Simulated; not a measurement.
# V2O8C4, a composed functional: a self-consistent calculation at fixed positions

Program: an electronic-structure code (development build), plane waves with its own PAW datasets. The cell is a known structure type with other elements put in, at an estimated volume. It was generated, and needn't be a real material.

## Input

Lengths are in Å, energies in eV and positions fractional. Keys for the starting density, mixing and convergence are left out.

```yaml
crystal:
  lattice:
    - [5.50644121, 0.0, 0.0]
    - [0.0, 4.96392575, 0.0]
    - [-2.22966467, 0.0, 5.04103091]
  atoms:
    - { symbol: V, position: [0.0, 0.0, 0.0] }
    - { symbol: V, position: [0.5, 0.5, 0.5] }
    - { symbol: O, position: [0.8893, 0.2305, 0.2625] }
    - { symbol: O, position: [0.6107, 0.7305, 0.2375] }
    - { symbol: O, position: [0.1107, 0.7695, 0.7375] }
    - { symbol: O, position: [0.3893, 0.2695, 0.7625] }
    - { symbol: O, position: [0.8214, 0.1954, 0.6104] }
    - { symbol: O, position: [0.6786, 0.6954, 0.8896] }
    - { symbol: O, position: [0.1786, 0.8046, 0.3896] }
    - { symbol: O, position: [0.3214, 0.3046, 0.1104] }
    - { symbol: C, position: [0.9168, 0.1218, 0.4619] }
    - { symbol: C, position: [0.5832, 0.6218, 0.0381] }
    - { symbol: C, position: [0.0832, 0.8782, 0.5381] }
    - { symbol: C, position: [0.4168, 0.3782, 0.9619] }
kpoints:
  mp_grid: { grid: [4, 4, 4], shift: [0.5, 0.5, 0.0] }
magnetization:
  spin_polarized: false
scf:
  occupations: { method: gaussian, width: 0.11 }
  lower_state_search: "off"
hamiltonian:
  pseudopotentials: { kind: paw }
  xc: { exchange: b88, correlation: none }
basis:
  ecutwfc: 420
```

## Result

- Free energy: -11246.1835 eV per cell, -803.2988 eV per atom (its zero depends on the PAW datasets)
- Energy extrapolated to zero smearing: -11246.1132 eV per cell
- Valence electrons: 90
- k-points at the start of the run: 16
- Spin: not polarised

Electrons near each atom are the smooth valence density's integral over a sphere (radii in Å: V 1.40, O 0.95, C 1.06). The spheres may overlap, only waves up to 11 Å⁻¹ are summed, and the values aren't ionic charges.

| Atom | Electrons |
|---|---|
| V 1 | 12.05 |
| V 2 | 12.05 |
| O 3 | 6.14 |
| O 4 | 6.14 |
| O 5 | 6.14 |
| O 6 | 6.14 |
| O 7 | 6.11 |
| O 8 | 6.11 |
| O 9 | 6.11 |
| O 10 | 6.11 |
| C 11 | 6.42 |
| C 12 | 6.42 |
| C 13 | 6.42 |
| C 14 | 6.42 |

Long-wave Fourier components of the smooth valence density, as its integral over the cell times exp(-iG·r), in electrons:

| h k l | d, Å | Re | Im |
|---|---|---|---|
| 1 0 -1 | 4.617 | -0.30 | 0.00 |
| 0 1 1 | 3.537 | 6.13 | 0.00 |
| 0 1 -1 | 3.537 | 6.13 | 0.00 |
| 1 1 0 | 3.535 | 29.3 | 0.00 |
| 1 -1 0 | 3.535 | 29.3 | 0.00 |
| 1 1 -1 | 3.381 | -5.58 | 0.00 |
| 1 -1 -1 | 3.381 | 5.58 | 0.00 |
| 1 0 1 | 3.006 | 4.53 | 0.00 |
| 1 1 1 | 2.571 | -22.5 | 0.00 |
| 1 -1 1 | 2.571 | 22.5 | 0.00 |
| 0 0 2 | 2.521 | 8.00 | 0.00 |
| 2 0 0 | 2.518 | 11.3 | 0.00 |
| 0 2 0 | 2.482 | -11.9 | 0.00 |
| 1 1 -2 | 2.400 | 13.5 | 0.00 |

This state isn't known to be the ground state.
